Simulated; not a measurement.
# Sb2Ni2O10P2, a composed functional +U: a self-consistent calculation at fixed positions

Program: an electronic-structure code (development build), plane waves with its own PAW datasets. The cell is a slab in vacuum. It was generated, and needn't be a real material.

## Input

Lengths are in Å, energies in eV and positions fractional. Keys for the starting density, mixing and convergence are left out.

```yaml
crystal:
  lattice:
    - [6.627605, 0.0, 0.0]
    - [2.370753, 6.244373, 0.0]
    - [0.0, 0.0, 20.87995951]
  atoms:
    - { symbol: Sb, position: [0.825905, 0.360636, 0.48188315], spin: 0.0 }
    - { symbol: Sb, position: [0.85667, 0.841586, 0.52284889], spin: 0.0 }
    - { symbol: Ni, position: [0.487331, 0.300497, 0.57860053], spin: 2.0 }
    - { symbol: Ni, position: [0.224509, 0.877019, 0.4242731], spin: 2.0 }
    - { symbol: O, position: [0.84659, 0.059223, 0.43740717], spin: 0.0 }
    - { symbol: O, position: [0.862014, 0.131277, 0.56064611], spin: 0.0 }
    - { symbol: P, position: [0.329569, 0.347003, 0.41796294], spin: 0.0 }
    - { symbol: P, position: [0.379311, 0.8627, 0.57848381], spin: 0.0 }
    - { symbol: O, position: [0.206899, 0.581701, 0.41056538], spin: 0.0 }
    - { symbol: O, position: [0.490764, 0.634847, 0.59291109], spin: 0.0 }
    - { symbol: O, position: [0.218425, 0.225508, 0.44702561], spin: 0.0 }
    - { symbol: O, position: [0.495633, 0.990462, 0.56228719], spin: 0.0 }
    - { symbol: O, position: [0.195264, 0.422259, 0.59175457], spin: 0.0 }
    - { symbol: O, position: [0.514305, 0.765786, 0.40708891], spin: 0.0 }
    - { symbol: O, position: [0.466792, 0.380467, 0.48447188], spin: 0.0 }
    - { symbol: O, position: [0.222709, 0.845979, 0.5225133], spin: 0.0 }
kpoints:
  mp_grid: { grid: [3, 3, 1], shift: [0.0, 0.5, 0.0] }
magnetization:
  spin_polarized: true
scf:
  occupations: { method: fermi_dirac, width: 0.0384 }
hamiltonian:
  pseudopotentials: { kind: paw }
  xc: { exchange: rpbe, correlation: lda }
  hubbard:
    projectors: all-electron-ortho-atomic
    sites: [{ species: Ni, l: d, u_eff: 5.99 }]
efield:
  axis: 3
  dipole_correction: true
basis:
  ecutwfc: 420
```

## Result

- Free energy: -32157.7685 eV per cell, -2009.8605 eV per atom (its zero depends on the PAW datasets)
- Energy extrapolated to zero smearing: -32157.7659 eV per cell
- Valence electrons: 136
- k-points at the start of the run: 5
- Spin: collinear
- Total spin moment of the cell: about 4.0 μB

Electrons near each atom are the smooth valence density's integral over a sphere (radii in Å: Sb 1.40, Ni 1.38, O 0.95, P 1.39). The spheres may overlap, only waves up to 11 Å⁻¹ are summed, and the values aren't ionic charges. The spin moments are the program's own, from other spheres that don't overlap.

| Atom | Electrons | Spin moment, μB |
|---|---|---|
| Sb 1 | 12.78 | -0.01 |
| Sb 2 | 12.77 | -0.01 |
| Ni 3 | 17.44 | 1.59 |
| Ni 4 | 17.40 | 1.61 |
| O 5 | 5.56 | 0.00 |
| O 6 | 5.62 | 0.00 |
| P 7 | 8.43 | -0.06 |
| P 8 | 9.29 | -0.05 |
| O 9 | 5.92 | -0.07 |
| O 10 | 5.93 | -0.03 |
| O 11 | 6.02 | -0.06 |
| O 12 | 6.10 | -0.02 |
| O 13 | 5.41 | 0.73 |
| O 14 | 5.41 | 0.78 |
| O 15 | 5.77 | -0.06 |
| O 16 | 5.87 | -0.04 |

Long-wave Fourier components of the smooth valence density, as its integral over the cell times exp(-iG·r), in electrons:

| h k l | d, Å | Re | Im |
|---|---|---|---|
| 0 0 1 | 20.880 | -123 | 1.21 |
| 0 0 2 | 10.440 | 89.7 | -2.03 |
| 0 0 3 | 6.960 | -45.3 | 2.21 |
| 0 1 0 | 6.244 | 7.14 | -4.08 |
| 1 0 0 | 6.196 | -14.6 | -16.3 |
| 0 1 1 | 5.983 | 1.47 | 0.18 |
| 0 1 -1 | 5.983 | -16.2 | 8.67 |
| 1 0 1 | 5.940 | 3.69 | 2.23 |
| 1 0 -1 | 5.940 | 18.9 | 22.6 |
| 1 1 0 | 5.476 | 24.1 | 8.94 |
| 0 1 2 | 5.359 | -6.78 | 1.51 |
| 0 1 -2 | 5.359 | 22.0 | -11.8 |
| 1 0 2 | 5.328 | 10.9 | 15.6 |
| 1 0 -2 | 5.328 | -16.0 | -19.8 |

This state isn't known to be the ground state.
